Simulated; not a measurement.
# La4Ni2O8, a composed functional: a self-consistent calculation at fixed positions

Program: an electronic-structure code (development build), plane waves with its own PAW datasets. The cell matches entry 1006042 of the Crystallography Open Database, at 1.034 times its volume per atom.

## Input

Lengths are in Å, energies in eV and positions fractional. Keys for the starting density, mixing and convergence are left out.

```yaml
crystal:
  lattice:
    - [-2.76107717, 0.0, 6.34990118]
    - [0.0, -5.55743998, 0.0]
    - [2.76107717, 0.0, 6.34990118]
  atoms:
    - { symbol: La, position: [0.3657, 0.012, 0.3657] }
    - { symbol: La, position: [0.8657, 0.488, 0.8657] }
    - { symbol: La, position: [0.6343, 0.988, 0.6343] }
    - { symbol: La, position: [0.1343, 0.512, 0.1343] }
    - { symbol: Ni, position: [0.0, 0.0, 0.0] }
    - { symbol: Ni, position: [0.5, 0.5, 0.5] }
    - { symbol: O, position: [0.734, 0.75, 0.234] }
    - { symbol: O, position: [0.766, 0.25, 0.266] }
    - { symbol: O, position: [0.266, 0.25, 0.766] }
    - { symbol: O, position: [0.234, 0.75, 0.734] }
    - { symbol: O, position: [0.179, 0.947, 0.179] }
    - { symbol: O, position: [0.679, 0.553, 0.679] }
    - { symbol: O, position: [0.821, 0.053, 0.821] }
    - { symbol: O, position: [0.321, 0.447, 0.321] }
kpoints:
  mp_grid: { grid: [4, 3, 4], shift: [0.5, 0.5, 0.5] }
magnetization:
  spin_polarized: false
scf:
  occupations: { method: cold, width: 0.0107 }
  lower_state_search: "off"
hamiltonian:
  pseudopotentials: { kind: paw }
  xc:
    exchange: { pbe: { weight: 1.0, kappa: 0.792, mu: 0.121 } }
    correlation: pbe
basis:
  ecutwfc: 420
```

## Result

- Free energy: -40678.5573 eV per cell, -2905.6112 eV per atom (its zero depends on the PAW datasets)
- Energy extrapolated to zero smearing: -40678.5574 eV per cell
- Valence electrons: 128
- k-points at the start of the run: 12
- Spin: not polarised

Electrons near each atom are the smooth valence density's integral over a sphere (radii in Å: La 1.40, Ni 1.38, O 0.95). The spheres may overlap, only waves up to 11 Å⁻¹ are summed, and the values aren't ionic charges.

| Atom | Electrons |
|---|---|
| La 1 | 8.21 |
| La 2 | 8.21 |
| La 3 | 8.21 |
| La 4 | 8.21 |
| Ni 5 | 18.09 |
| Ni 6 | 18.09 |
| O 7 | 5.67 |
| O 8 | 5.67 |
| O 9 | 5.67 |
| O 10 | 5.67 |
| O 11 | 5.57 |
| O 12 | 5.57 |
| O 13 | 5.57 |
| O 14 | 5.57 |

Long-wave Fourier components of the smooth valence density, as its integral over the cell times exp(-iG·r), in electrons:

| h k l | d, Å | Re | Im |
|---|---|---|---|
| 1 0 1 | 6.350 | 37.4 | 0.00 |
| 1 1 1 | 4.182 | 3.10 | 0.00 |
| 1 -1 1 | 4.182 | -3.10 | 0.00 |
| 0 1 1 | 3.743 | 23.2 | 0.00 |
| 0 1 -1 | 3.743 | 23.2 | 0.00 |
| 1 1 0 | 3.743 | 23.2 | 0.00 |
| 1 -1 0 | 3.743 | 23.2 | 0.00 |
| 2 0 2 | 3.175 | 23.7 | 0.00 |
| 1 1 2 | 2.875 | 22.6 | 0.00 |
| 1 -1 2 | 2.875 | 22.6 | 0.00 |
| 2 1 1 | 2.875 | 22.6 | 0.00 |
| 2 -1 1 | 2.875 | 22.6 | 0.00 |
| 0 2 0 | 2.779 | 36.4 | 0.00 |
| 1 0 -1 | 2.761 | 40.1 | 0.00 |

This state isn't known to be the ground state.
